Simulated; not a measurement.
# Cr2Cd2S8Li4, LDA +U: a self-consistent calculation at fixed positions

Program: an electronic-structure code (development build), plane waves with its own PAW datasets. The cell is a known structure type with other elements put in, at an estimated volume. It was generated, and needn't be a real material.

## Input

Lengths are in Å, energies in eV and positions fractional. Keys for the starting density, mixing and convergence are left out.

```yaml
crystal:
  lattice:
    - [7.74470663, 0.0, 0.0]
    - [0.0, 6.78376154, 0.0]
    - [0.0, 0.0, 6.31667455]
  atoms:
    - { symbol: Cr, position: [0.5, 0.16993, 0.80797], spin: 3.0 }
    - { symbol: Cr, position: [0.0, 0.83007, 0.30797], spin: 3.0 }
    - { symbol: Cd, position: [0.5, 0.84284, 0.30459] }
    - { symbol: Cd, position: [0.0, 0.15716, 0.80459] }
    - { symbol: S, position: [0.5, 0.18476, 0.1754] }
    - { symbol: S, position: [0.0, 0.81524, 0.6754] }
    - { symbol: S, position: [0.5, 0.84406, 0.6973] }
    - { symbol: S, position: [0.0, 0.15594, 0.1973] }
    - { symbol: S, position: [0.25928, 0.3368, 0.6806] }
    - { symbol: S, position: [0.24072, 0.6632, 0.1806] }
    - { symbol: S, position: [0.74072, 0.3368, 0.6806] }
    - { symbol: S, position: [0.75928, 0.6632, 0.1806] }
    - { symbol: Li, position: [0.2453, 0.3324, 0.304] }
    - { symbol: Li, position: [0.2547, 0.6676, 0.804] }
    - { symbol: Li, position: [0.7547, 0.3324, 0.304] }
    - { symbol: Li, position: [0.7453, 0.6676, 0.804] }
kpoints:
  mp_grid: { grid: [3, 3, 3], shift: [0.0, 0.5, 0.5] }
magnetization:
  spin_polarized: true
scf:
  occupations: { method: fermi_dirac }
  lower_state_search: "off"
hamiltonian:
  pseudopotentials: { kind: paw }
  xc: lda
  hubbard:
    projectors: all-electron-ortho-atomic
    sites: [{ species: Cr, l: d, u_eff: 1.94 }]
basis:
  ecutwfc: 420
```

## Result

- Free energy: -30652.5265 eV per cell, -1915.7829 eV per atom (its zero depends on the PAW datasets)
- Energy extrapolated to zero smearing: -30652.5053 eV per cell
- Valence electrons: 128
- k-points at the start of the run: 8
- Spin: collinear
- Total spin moment of the cell: about 4.0 μB

Electrons near each atom are the smooth valence density's integral over a sphere (radii in Å: Cr 1.40, Cd 1.40, S 1.32, Li 1.40). The spheres may overlap, only waves up to 11 Å⁻¹ are summed, and the values aren't ionic charges. The spin moments are the program's own, from other spheres that don't overlap.

| Atom | Electrons | Spin moment, μB |
|---|---|---|
| Cr 1 | 13.28 | 2.35 |
| Cr 2 | 13.28 | 2.35 |
| Cd 3 | 18.88 | -0.01 |
| Cd 4 | 18.88 | -0.01 |
| S 5 | 5.33 | -0.12 |
| S 6 | 5.33 | -0.12 |
| S 7 | 5.33 | -0.11 |
| S 8 | 5.33 | -0.11 |
| S 9 | 5.32 | -0.12 |
| S 10 | 5.32 | -0.12 |
| S 11 | 5.32 | -0.12 |
| S 12 | 5.32 | -0.12 |
| Li 13 | 3.05 | 0.00 |
| Li 14 | 3.05 | 0.00 |
| Li 15 | 3.05 | 0.00 |
| Li 16 | 3.05 | 0.00 |

Long-wave Fourier components of the smooth valence density, as its integral over the cell times exp(-iG·r), in electrons:

| h k l | d, Å | Re | Im |
|---|---|---|---|
| 0 1 0 | 6.784 | 26.3 | 0.00 |
| 1 1 0 | 5.103 | 0.00 | -6.34 |
| 1 -1 0 | 5.103 | 0.00 | 6.34 |
| 1 0 1 | 4.895 | 2.26 | 8.29 |
| 1 0 -1 | 4.895 | 2.26 | -8.29 |
| 0 1 1 | 4.623 | 36.7 | -13.5 |
| 0 1 -1 | 4.623 | -36.7 | -13.5 |
| 1 1 1 | 3.970 | 1.90 | 5.73 |
| 1 1 -1 | 3.970 | 1.90 | -5.73 |
| 1 -1 1 | 3.970 | 1.90 | 5.73 |
| 1 -1 -1 | 3.970 | 1.90 | -5.73 |
| 2 0 0 | 3.872 | 43.5 | 0.00 |
| 0 2 0 | 3.392 | -38.7 | 0.00 |
| 2 1 0 | 3.363 | 41.8 | 0.00 |

This state isn't known to be the ground state.
